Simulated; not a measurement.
# AgCrF6, r2SCAN with spin-orbit coupling: a self-consistent calculation at fixed positions

Program: an electronic-structure code (development build), plane waves with its own PAW datasets. The cell is a known structure type with other elements put in, then strained and with its atoms displaced. It was generated, and needn't be a real material.

## Input

Lengths are in Å, energies in eV and positions fractional. Keys for the starting density, mixing and convergence are left out.

```yaml
crystal:
  lattice:
    - [2.644384, 4.312883, 0.103899]
    - [-2.564365, 4.266685, 0.089372]
    - [-0.013413, -2.758004, 4.555936]
  atoms:
    - { symbol: Ag, position: [0.49966, 0.510407, 0.495381] }
    - { symbol: Cr, position: [0.99022, 0.993093, 0.009193], spin: 3, spin_axis: [0.3718, -0.53272, -0.76024] }
    - { symbol: F, position: [0.250264, 0.618074, 0.778251] }
    - { symbol: F, position: [0.896978, 0.237583, 0.780262] }
    - { symbol: F, position: [0.619103, 0.929801, 0.762754] }
    - { symbol: F, position: [0.776463, 0.389637, 0.228321] }
    - { symbol: F, position: [0.084926, 0.783248, 0.217822] }
    - { symbol: F, position: [0.362077, 0.084085, 0.232836] }
kpoints:
  mp_grid: { grid: [4, 4, 4], shift: [0.5, 0.5, 0.0] }
magnetization:
  noncollinear: true
  spin_orbit: true
scf:
  occupations: { method: fermi_dirac, width: 0.0997 }
hamiltonian:
  pseudopotentials: { kind: paw_fr }
  xc: r2scan
basis:
  ecutwfc: 500
```

## Result

- Free energy: -15835.8070 eV per cell, -1979.4759 eV per atom (its zero depends on the PAW datasets)
- Energy extrapolated to zero smearing: -15835.7782 eV per cell
- Valence electrons: 75
- k-points at the start of the run: 64
- Spin: spinor wavefunctions
- Total spin moment of the cell: about (0.4, -0.5, -0.8) μB

Electrons near each atom are the smooth valence density's integral over a sphere (radii in Å: Ag 1.40, Cr 1.40, F 0.96). The spheres may overlap, only waves up to 11 Å⁻¹ are summed, and the values aren't ionic charges. The spin moments are the program's own, under a smooth weight round each atom that overlaps its neighbours', so an atom can show some of a neighbour's spin and they needn't add up to the total.

| Atom | Electrons | Spin moment (x, y, z), μB |
|---|---|---|
| Ag 1 | 17.87 | -0.21, 0.31, 0.44 |
| Cr 2 | 15.28 | 0.66, -0.94, -1.35 |
| F 3 | 6.70 | -0.01, 0.01, 0.01 |
| F 4 | 6.74 | 0.03, -0.04, -0.05 |
| F 5 | 6.72 | 0.02, -0.02, -0.03 |
| F 6 | 6.71 | 0.01, -0.01, -0.02 |
| F 7 | 6.84 | 0.09, -0.13, -0.19 |
| F 8 | 6.71 | 0.01, -0.02, -0.02 |

Long-wave Fourier components of the smooth valence density, as its integral over the cell times exp(-iG·r), in electrons:

| h k l | d, Å | Re | Im |
|---|---|---|---|
| 0 0 1 | 4.617 | 1.31 | -1.01 |
| 1 0 0 | 4.304 | -1.52 | 0.62 |
| 0 1 0 | 4.230 | -0.80 | 0.99 |
| 1 1 -1 | 4.044 | 2.16 | 2.13 |
| 1 1 0 | 3.719 | 27.9 | -0.90 |
| 1 0 -1 | 3.719 | 28.9 | 2.28 |
| 0 1 -1 | 3.692 | 25.8 | 0.11 |
| 1 0 1 | 2.779 | 18.6 | -1.50 |
| 0 1 1 | 2.750 | 18.7 | -0.70 |
| 1 1 -2 | 2.637 | 17.1 | 0.75 |
| 1 -1 0 | 2.604 | 5.25 | 0.57 |
| 2 1 -1 | 2.524 | 6.17 | 0.91 |
| 1 2 -1 | 2.486 | 4.01 | 1.13 |
| 1 1 1 | 2.375 | -4.89 | 1.42 |

This state isn't known to be the ground state.
